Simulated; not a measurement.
# F8Na2Te2, r2SCAN: a self-consistent calculation at fixed positions

Program: an electronic-structure code (development build), plane waves with its own PAW datasets. The cell is a known structure type with other elements put in, at an estimated volume. It was generated, and needn't be a real material.

## Input

Lengths are in Å, energies in eV and positions fractional. Keys for the starting density, mixing and convergence are left out.

```yaml
crystal:
  lattice:
    - [0.0, 6.040229, 0.0]
    - [6.040229, 0.0, 0.0]
    - [3.020115, 3.020115, -5.617199]
  atoms:
    - { symbol: F, position: [0.812, 0.312, 0.73] }
    - { symbol: F, position: [0.312, 0.458, 0.73] }
    - { symbol: F, position: [0.458, 0.958, 0.73] }
    - { symbol: F, position: [0.958, 0.812, 0.73] }
    - { symbol: F, position: [0.688, 0.542, 0.27] }
    - { symbol: F, position: [0.188, 0.688, 0.27] }
    - { symbol: F, position: [0.042, 0.188, 0.27] }
    - { symbol: F, position: [0.542, 0.042, 0.27] }
    - { symbol: Na, position: [0.25, 0.25, 0.5] }
    - { symbol: Na, position: [0.75, 0.75, 0.5] }
    - { symbol: Te, position: [0.5, 0.0, 0.0] }
    - { symbol: Te, position: [0.0, 0.5, 0.0] }
kpoints:
  mp_grid: { grid: [4, 4, 3], shift: [0.0, 0.0, 0.5] }
magnetization:
  spin_polarized: false
scf:
  occupations: { method: gaussian, width: 0.0113 }
  lower_state_search: "off"
hamiltonian:
  pseudopotentials: { kind: paw }
  xc: r2scan
basis:
  ecutwfc: 500
```

## Result

- Free energy: -23447.2437 eV per cell, -1953.9370 eV per atom (its zero depends on the PAW datasets)
- Energy extrapolated to zero smearing: -23447.2409 eV per cell
- Valence electrons: 106
- k-points at the start of the run: 17
- Spin: not polarised

Electrons near each atom are the smooth valence density's integral over a sphere (radii in Å: F 0.96, Na 1.40, Te 1.40). The spheres may overlap, only waves up to 11 Å⁻¹ are summed, and the values aren't ionic charges.

| Atom | Electrons |
|---|---|
| F 1 | 6.68 |
| F 2 | 6.68 |
| F 3 | 6.68 |
| F 4 | 6.68 |
| F 5 | 6.68 |
| F 6 | 6.68 |
| F 7 | 6.68 |
| F 8 | 6.68 |
| Na 9 | 8.16 |
| Na 10 | 8.16 |
| Te 11 | 13.75 |
| Te 12 | 13.75 |

Long-wave Fourier components of the smooth valence density, as its integral over the cell times exp(-iG·r), in electrons:

| h k l | d, Å | Re | Im |
|---|---|---|---|
| 0 0 1 | 5.617 | 3.44 | 0.00 |
| 1 1 1 | 4.271 | -18.1 | 0.00 |
| 1 -1 0 | 4.271 | -18.1 | 0.00 |
| 1 -1 1 | 3.400 | -33.0 | 0.00 |
| 1 1 2 | 3.400 | -33.0 | 0.00 |
| 1 -1 -1 | 3.400 | -33.0 | 0.00 |
| 1 1 0 | 3.400 | -33.0 | 0.00 |
| 0 2 1 | 3.020 | 4.86 | 0.00 |
| 2 0 1 | 3.020 | 4.86 | 0.00 |
| 0 0 2 | 2.809 | -10.5 | 0.00 |
| 2 0 2 | 2.660 | 6.86 | 0.00 |
| 0 2 0 | 2.660 | 6.86 | 0.00 |
| 0 2 2 | 2.660 | 6.86 | 0.00 |
| 2 0 0 | 2.660 | 6.86 | 0.00 |

This state isn't known to be the ground state.
